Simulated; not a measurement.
# Y2Ru4Ge4, PBE: a self-consistent calculation at fixed positions

Program: an electronic-structure code (development build), plane waves with its own PAW datasets. The cell is strained, with displaced atoms. It was generated, and needn't be a real material.

## Input

Lengths are in Å, energies in eV and positions fractional. Keys for the starting density, mixing and convergence are left out.

```yaml
crystal:
  lattice:
    - [-2.120786, 2.101448, 4.941149]
    - [4.26308, 0.015284, 0.002673]
    - [2.151355, 6.368684, -4.955654]
  atoms:
    - { symbol: "Y", position: [0.018762, 0.020818, 0.989648], spin: 0.0 }
    - { symbol: "Y", position: [0.494875, 0.981355, 0.502411], spin: 0.0 }
    - { symbol: Ru, position: [0.130507, 0.215574, 0.629609], spin: 2.0 }
    - { symbol: Ru, position: [0.619512, 0.197719, 0.140654], spin: 2.0 }
    - { symbol: Ru, position: [0.387761, 0.757152, 0.867024], spin: 2.0 }
    - { symbol: Ru, position: [0.868796, 0.74887, 0.390987], spin: 2.0 }
    - { symbol: Ge, position: [0.054963, 0.389092, 0.29842], spin: 0.0 }
    - { symbol: Ge, position: [0.520385, 0.32231, 0.799671], spin: 0.0 }
    - { symbol: Ge, position: [0.420712, 0.613959, 0.196788], spin: 0.0 }
    - { symbol: Ge, position: [0.957906, 0.624945, 0.670925], spin: 0.0 }
kpoints:
  mp_grid: { grid: [4, 5, 3], shift: [0.0, 0.0, 0.0] }
magnetization:
  spin_polarized: true
scf:
  occupations: { method: tetrahedron }
hamiltonian:
  pseudopotentials: { kind: paw }
  xc: pbe
basis:
  ecutwfc: 420
```

## Result

- Free energy: -48396.3283 eV per cell, -4839.6328 eV per atom (its zero depends on the PAW datasets)
- Valence electrons: 142
- k-points at the start of the run: 31
- Spin: collinear, with every site's spin moment under 0.01 μB

Electrons near each atom are the smooth valence density's integral over a sphere (radii in Å: Y 1.40, Ru 1.40, Ge 1.40). The spheres may overlap, only waves up to 11 Å⁻¹ are summed, and the values aren't ionic charges.

| Atom | Electrons |
|---|---|
| Y 1 | 8.77 |
| Y 2 | 8.81 |
| Ru 3 | 15.57 |
| Ru 4 | 15.26 |
| Ru 5 | 15.43 |
| Ru 6 | 15.44 |
| Ge 7 | 13.44 |
| Ge 8 | 13.75 |
| Ge 9 | 13.48 |
| Ge 10 | 13.80 |

Long-wave Fourier components of the smooth valence density, as its integral over the cell times exp(-iG·r), in electrons:

| h k l | d, Å | Re | Im |
|---|---|---|---|
| 0 0 1 | 7.796 | -4.18 | 0.81 |
| 1 0 0 | 5.195 | -1.42 | -5.92 |
| 1 0 -1 | 4.946 | -39.2 | -2.61 |
| 0 1 0 | 3.917 | -9.11 | -1.16 |
| 1 -1 -1 | 3.913 | -22.5 | 1.24 |
| 0 0 2 | 3.898 | -21.0 | -2.69 |
| 1 0 1 | 3.888 | -13.2 | -3.59 |
| 0 1 1 | 3.749 | 4.22 | 0.03 |
| 1 -1 0 | 3.727 | -3.29 | 1.46 |
| 1 0 -2 | 3.590 | 6.53 | 7.66 |
| 1 -1 -2 | 3.305 | 6.06 | -5.45 |
| 0 1 -1 | 3.294 | 1.72 | -7.90 |
| 0 1 2 | 3.015 | 9.30 | 6.03 |
| 1 -1 1 | 2.994 | 11.2 | 8.70 |

This state isn't known to be the ground state.
